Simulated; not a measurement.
# Zn2IAu, PBE +U: a self-consistent calculation at fixed positions

Program: an electronic-structure code (development build), plane waves with its own PAW datasets. The cell is a known structure type with other elements put in, then strained and with its atoms displaced. It was generated, and needn't be a real material.

## Input

Lengths are in Å, energies in eV and positions fractional. Keys for the starting density, mixing and convergence are left out.

```yaml
crystal:
  lattice:
    - [0.002946, 3.490374, 3.499826]
    - [3.491166, 0.000699, 3.502073]
    - [3.495983, 3.497438, -0.004118]
  atoms:
    - { symbol: Zn, position: [0.270468, 0.278689, 0.247411] }
    - { symbol: Zn, position: [0.73166, 0.653433, 0.885687] }
    - { symbol: I, position: [0.089781, 0.934977, 0.079111] }
    - { symbol: Au, position: [0.539232, 0.453764, 0.540426] }
kpoints:
  mp_grid: { grid: [5, 5, 5], shift: [0.5, 0.5, 0.5] }
magnetization:
  spin_polarized: false
scf:
  occupations: { method: fermi_dirac }
  lower_state_search: "off"
hamiltonian:
  pseudopotentials: { kind: paw }
  xc: pbe
  hubbard:
    projectors: all-electron-ortho-atomic
    sites: [{ species: Zn, l: d, u_eff: 9.94 }]
basis:
  ecutwfc: 420
```

## Result

- Free energy: -27298.3077 eV per cell, -6824.5769 eV per atom (its zero depends on the PAW datasets)
- Energy extrapolated to zero smearing: -27298.2763 eV per cell
- Valence electrons: 60
- k-points at the start of the run: 63
- Spin: not polarised

Electrons near each atom are the smooth valence density's integral over a sphere (radii in Å: Zn 1.40, I 1.40, Au 1.40). The spheres may overlap, only waves up to 11 Å⁻¹ are summed, and the values aren't ionic charges.

| Atom | Electrons |
|---|---|
| Zn 1 | 11.06 |
| Zn 2 | 11.11 |
| I 3 | 15.08 |
| Au 4 | 17.80 |

Eigenvalues of the Hubbard occupation matrices (for one spin):

- Zn 1 3d: 1.00 1.00 1.00 1.00 1.00
- Zn 2 3d: 1.00 1.00 1.00 1.00 1.00

Long-wave Fourier components of the smooth valence density, as its integral over the cell times exp(-iG·r), in electrons:

| h k l | d, Å | Re | Im |
|---|---|---|---|
| 0 0 1 | 4.043 | 4.33 | -5.57 |
| 1 1 1 | 4.037 | -2.74 | -4.82 |
| 0 1 0 | 4.036 | -9.68 | -0.78 |
| 1 0 0 | 4.032 | -5.87 | -3.05 |
| 1 1 0 | 3.503 | 9.00 | -4.44 |
| 1 0 1 | 3.494 | 1.40 | -9.13 |
| 0 1 1 | 3.492 | 6.75 | 3.19 |
| 0 1 -1 | 2.476 | 21.5 | 17.5 |
| 1 0 -1 | 2.474 | 29.5 | 4.56 |
| 1 1 2 | 2.473 | 23.3 | -20.2 |
| 1 2 1 | 2.473 | 31.0 | -1.23 |
| 2 1 1 | 2.471 | 25.7 | -15.2 |
| 1 -1 0 | 2.467 | 26.9 | -14.9 |
| 1 1 -1 | 2.113 | -9.68 | -6.35 |

This state isn't known to be the ground state.
